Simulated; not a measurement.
# F6CdSn, PBE with spin-orbit coupling: a self-consistent calculation at fixed positions

Program: an electronic-structure code (development build), plane waves with its own PAW datasets. The cell is strained, with displaced atoms. It was generated, and needn't be a real material.

## Input

Lengths are in Å, energies in eV and positions fractional. Keys for the starting density, mixing and convergence are left out.

```yaml
crystal:
  lattice:
    - [5.354544, -0.006666, 0.030075]
    - [-2.683045, 4.713859, 0.015475]
    - [0.030861, -3.108702, 4.83311]
  atoms:
    - { symbol: F, position: [0.421285, 0.205629, 0.242366] }
    - { symbol: F, position: [0.015632, 0.419931, 0.22676] }
    - { symbol: F, position: [0.804791, 0.829556, 0.258055] }
    - { symbol: F, position: [0.573924, 0.776989, 0.750689] }
    - { symbol: F, position: [0.978853, 0.566888, 0.756433] }
    - { symbol: F, position: [0.192527, 0.188401, 0.756611] }
    - { symbol: Cd, position: [0.473531, 0.995875, 0.509321] }
    - { symbol: Sn, position: [0.008142, 0.999381, 0.993406] }
kpoints:
  mp_grid: { grid: [4, 5, 4], shift: [0.0, 0.0, 0.5] }
magnetization:
  noncollinear: true
  spin_orbit: true
scf:
  occupations: { method: fermi_dirac }
hamiltonian:
  pseudopotentials: { kind: paw_fr }
  xc: pbe
basis:
  ecutwfc: 420
```

## Result

- Free energy: -19134.9358 eV per cell, -2391.8670 eV per atom (its zero depends on the PAW datasets)
- Energy extrapolated to zero smearing: -19134.9358 eV per cell
- Valence electrons: 76
- k-points at the start of the run: 40
- Spin: spinor wavefunctions, with every site's spin moment under 0.01 μB

Electrons near each atom are the smooth valence density's integral over a sphere (radii in Å: F 0.96, Cd 1.40, Sn 1.40). The spheres may overlap, only waves up to 11 Å⁻¹ are summed, and the values aren't ionic charges.

| Atom | Electrons |
|---|---|
| F 1 | 6.66 |
| F 2 | 6.68 |
| F 3 | 6.64 |
| F 4 | 6.65 |
| F 5 | 6.67 |
| F 6 | 6.67 |
| Cd 7 | 18.27 |
| Sn 8 | 12.40 |

Long-wave Fourier components of the smooth valence density, as its integral over the cell times exp(-iG·r), in electrons:

| h k l | d, Å | Re | Im |
|---|---|---|---|
| 0 0 1 | 4.853 | -4.47 | 1.45 |
| 0 1 -1 | 4.465 | -0.35 | -1.26 |
| 1 0 0 | 4.450 | 0.00 | -3.07 |
| 1 -1 0 | 4.434 | -0.58 | -1.84 |
| 0 1 0 | 3.978 | 22.0 | -0.13 |
| 1 -1 1 | 3.931 | 19.8 | 1.50 |
| 1 0 -1 | 3.890 | 20.8 | 1.80 |
| 1 0 1 | 2.889 | 25.4 | 0.73 |
| 1 -1 -1 | 2.864 | 23.1 | 1.60 |
| 0 1 -2 | 2.862 | 24.4 | 0.40 |
| 1 -2 1 | 2.712 | 3.20 | -0.02 |
| 1 1 -1 | 2.706 | 6.70 | 2.10 |
| 2 -1 0 | 2.677 | 7.00 | 3.39 |
| 0 1 1 | 2.491 | -10.8 | -1.38 |

This state isn't known to be the ground state.
